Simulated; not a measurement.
# Cu2Sc2O4, r2SCAN: a self-consistent calculation at fixed positions

Program: an electronic-structure code (development build), plane waves with its own PAW datasets. The cell matches entry 4000168 of the Crystallography Open Database, at 0.991 times its volume per atom.

## Input

Lengths are in Å, energies in eV and positions fractional. Keys for the starting density, mixing and convergence are left out.

```yaml
crystal:
  lattice:
    - [3.23771082, 0.0, 0.0]
    - [-1.61885541, 2.80394212, 0.0]
    - [0.0, 0.0, 11.40258098]
  atoms:
    - { symbol: Cu, position: [0.3333, 0.6667, 0.25] }
    - { symbol: Cu, position: [0.6666, 0.3333, 0.75] }
    - { symbol: Sc, position: [0.0, 0.0, 0.0] }
    - { symbol: Sc, position: [0.0, 0.0, 0.5] }
    - { symbol: O, position: [0.3333, 0.6667, 0.09] }
    - { symbol: O, position: [0.6666, 0.3333, 0.59] }
    - { symbol: O, position: [0.3333, 0.6667, 0.41] }
    - { symbol: O, position: [0.6667, 0.3334, 0.91] }
kpoints:
  mp_grid: { grid: [6, 6, 2], shift: [0.0, 0.0, 0.0] }
magnetization:
  spin_polarized: true
scf:
  occupations: { method: fermi_dirac, width: 0.0655 }
hamiltonian:
  pseudopotentials: { kind: paw }
  xc: r2scan
basis:
  ecutwfc: 500
```

## Result

- Free energy: -19828.3461 eV per cell, -2478.5433 eV per atom (its zero depends on the PAW datasets)
- Energy extrapolated to zero smearing: -19828.3461 eV per cell
- Valence electrons: 84
- k-points at the start of the run: 40
- Spin: collinear, with every site's spin moment under 0.01 μB

Electrons near each atom are the smooth valence density's integral over a sphere (radii in Å: Cu 1.40, Sc 1.40, O 0.95). The spheres may overlap, only waves up to 11 Å⁻¹ are summed, and the values aren't ionic charges.

| Atom | Electrons |
|---|---|
| Cu 1 | 19.04 |
| Cu 2 | 19.04 |
| Sc 3 | 9.85 |
| Sc 4 | 9.85 |
| O 5 | 5.80 |
| O 6 | 5.80 |
| O 7 | 5.80 |
| O 8 | 5.80 |

Long-wave Fourier components of the smooth valence density, as its integral over the cell times exp(-iG·r), in electrons:

| h k l | d, Å | Re | Im |
|---|---|---|---|
| 0 0 2 | 5.701 | -7.28 | 0.00 |
| 0 0 4 | 2.851 | 29.5 | 0.00 |
| 0 1 0 | 2.804 | -11.0 | 0.00 |
| 1 0 0 | 2.804 | -11.0 | -0.01 |
| 1 -1 0 | 2.804 | -11.0 | -0.01 |
| 0 1 1 | 2.723 | 31.9 | 0.00 |
| 0 1 -1 | 2.723 | -31.9 | 0.00 |
| 1 0 1 | 2.723 | -31.9 | -0.01 |
| 1 0 -1 | 2.723 | 31.9 | 0.01 |
| 1 -1 1 | 2.723 | 31.9 | 0.01 |
| 1 -1 -1 | 2.723 | -31.9 | -0.01 |
| 0 1 2 | 2.516 | 20.6 | 0.00 |
| 0 1 -2 | 2.516 | 20.6 | 0.00 |
| 1 0 2 | 2.516 | 20.6 | 0.01 |

This state isn't known to be the ground state.
